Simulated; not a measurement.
# Ni6As5, a composed functional: a self-consistent calculation at fixed positions

Program: an electronic-structure code (development build), plane waves with its own PAW datasets. The cell is a crystal's, with a point defect. It was generated, and needn't be a real material.

## Input

Lengths are in Å, energies in eV and positions fractional. Keys for the starting density, mixing and convergence are left out.

```yaml
crystal:
  lattice:
    - [5.292839, 2.901686, -0.014201]
    - [5.338778, -2.981255, 0.022558]
    - [-0.003875, 0.029522, -4.977849]
  atoms:
    - { symbol: Ni, position: [0.977926, 0.989305, 0.986708] }
    - { symbol: Ni, position: [0.957411, 0.032682, 0.490996] }
    - { symbol: Ni, position: [0.301762, 0.326171, 0.978239] }
    - { symbol: Ni, position: [0.690764, 0.643238, 0.544277] }
    - { symbol: Ni, position: [0.670724, 0.653716, 0.002135] }
    - { symbol: Ni, position: [0.31376, 0.35472, 0.519803] }
    - { symbol: As, position: [0.303448, 0.68829, 0.245618] }
    - { symbol: As, position: [0.669986, 0.34094, 0.716829] }
    - { symbol: As, position: [0.323295, 0.017969, 0.765491] }
    - { symbol: As, position: [0.989921, 0.34733, 0.250459] }
    - { symbol: As, position: [0.009053, 0.685218, 0.726377] }
kpoints:
  mp_grid: { grid: [4, 4, 4], shift: [0.0, 0.0, 0.0] }
magnetization:
  spin_polarized: false
scf:
  occupations: { method: fermi_dirac }
  lower_state_search: "off"
hamiltonian:
  pseudopotentials: { kind: paw }
  xc: { exchange: slater, correlation: pbe }
basis:
  ecutwfc: 420
```

## Result

- Free energy: -58144.7393 eV per cell, -5285.8854 eV per atom (its zero depends on the PAW datasets)
- Energy extrapolated to zero smearing: -58144.6451 eV per cell
- Valence electrons: 183
- k-points at the start of the run: 36
- Spin: not polarised

Electrons near each atom are the smooth valence density's integral over a sphere (radii in Å: Ni 1.38, As 1.40). The spheres may overlap, only waves up to 11 Å⁻¹ are summed, and the values aren't ionic charges.

| Atom | Electrons |
|---|---|
| Ni 1 | 18.16 |
| Ni 2 | 18.35 |
| Ni 3 | 18.26 |
| Ni 4 | 18.37 |
| Ni 5 | 18.06 |
| Ni 6 | 18.31 |
| As 7 | 14.26 |
| As 8 | 14.79 |
| As 9 | 14.45 |
| As 10 | 14.54 |
| As 11 | 14.72 |

Long-wave Fourier components of the smooth valence density, as its integral over the cell times exp(-iG·r), in electrons:

| h k l | d, Å | Re | Im |
|---|---|---|---|
| 1 1 0 | 5.315 | 4.96 | -8.28 |
| 0 1 0 | 5.180 | -16.1 | -2.50 |
| 1 0 0 | 5.114 | 16.0 | -6.61 |
| 0 0 1 | 4.978 | -2.39 | 21.0 |
| 1 1 -1 | 3.636 | 4.33 | 4.76 |
| 1 1 1 | 3.631 | -13.9 | -11.4 |
| 0 1 -1 | 3.610 | 4.30 | -3.03 |
| 1 0 1 | 3.585 | -10.3 | -14.5 |
| 0 1 1 | 3.569 | 7.19 | 11.4 |
| 1 0 -1 | 3.549 | 6.99 | 3.17 |
| 1 2 0 | 3.056 | 52.4 | 3.10 |
| 2 1 0 | 3.015 | 58.8 | 23.5 |
| 1 -1 0 | 2.941 | 51.8 | -5.41 |
| 2 2 0 | 2.658 | 6.66 | 14.6 |

This state isn't known to be the ground state.
